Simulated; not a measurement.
# Tl4Zr2, PBE: a self-consistent calculation at fixed positions

Program: an electronic-structure code (development build), plane waves with its own PAW datasets. The cell is a known structure type with other elements put in, then strained and with its atoms displaced. It was generated, and needn't be a real material.

## Input

Lengths are in Å, energies in eV and positions fractional. Keys for the starting density, mixing and convergence are left out.

```yaml
crystal:
  lattice:
    - [4.400869, -0.011962, -0.006221]
    - [2.22407, -8.735381, -0.012124]
    - [0.006174, -0.004527, -4.381431]
  atoms:
    - { symbol: Tl, position: [0.656516, 0.469233, 0.77047] }
    - { symbol: Tl, position: [0.163004, 0.506368, 0.233718] }
    - { symbol: Zr, position: [0.100187, 0.802201, 0.768974] }
    - { symbol: Zr, position: [0.866264, 0.225518, 0.266903] }
    - { symbol: Tl, position: [0.478829, 0.105097, 0.74642] }
    - { symbol: Tl, position: [0.589195, 0.892674, 0.271266] }
kpoints:
  mp_grid: { grid: [4, 2, 4], shift: [0.0, 0.0, 0.5] }
magnetization:
  spin_polarized: false
scf:
  occupations: { method: fermi_dirac }
  lower_state_search: "off"
hamiltonian:
  pseudopotentials: { kind: paw }
  xc: pbe
basis:
  ecutwfc: 420
```

## Result

- Free energy: -54142.4095 eV per cell, -9023.7349 eV per atom (its zero depends on the PAW datasets)
- Energy extrapolated to zero smearing: -54142.3112 eV per cell
- Valence electrons: 76
- k-points at the start of the run: 16
- Spin: not polarised

Electrons near each atom are the smooth valence density's integral over a sphere (radii in Å: Tl 1.40, Zr 1.40). The spheres may overlap, only waves up to 11 Å⁻¹ are summed, and the values aren't ionic charges.

| Atom | Electrons |
|---|---|
| Tl 1 | 11.35 |
| Tl 2 | 11.32 |
| Zr 3 | 9.73 |
| Zr 4 | 9.79 |
| Tl 5 | 11.39 |
| Tl 6 | 11.40 |

Long-wave Fourier components of the smooth valence density, as its integral over the cell times exp(-iG·r), in electrons:

| h k l | d, Å | Re | Im |
|---|---|---|---|
| 0 1 0 | 8.729 | 0.27 | -2.14 |
| 0 0 1 | 4.381 | 0.80 | -0.03 |
| 0 2 0 | 4.365 | 8.11 | 5.39 |
| 1 1 0 | 4.273 | -1.84 | 5.35 |
| 1 0 0 | 4.262 | -5.48 | 4.78 |
| 0 1 1 | 3.919 | -4.52 | 2.47 |
| 0 1 -1 | 3.913 | -1.27 | -0.74 |
| 1 2 0 | 3.519 | -16.5 | -0.51 |
| 1 -1 0 | 3.501 | -16.0 | -0.06 |
| 0 2 1 | 3.095 | 6.50 | 0.81 |
| 0 2 -1 | 3.089 | -3.77 | -0.54 |
| 1 1 1 | 3.064 | 1.55 | 9.84 |
| 1 0 1 | 3.058 | 1.69 | -9.01 |
| 1 1 -1 | 3.054 | 1.25 | -8.26 |

This state isn't known to be the ground state.
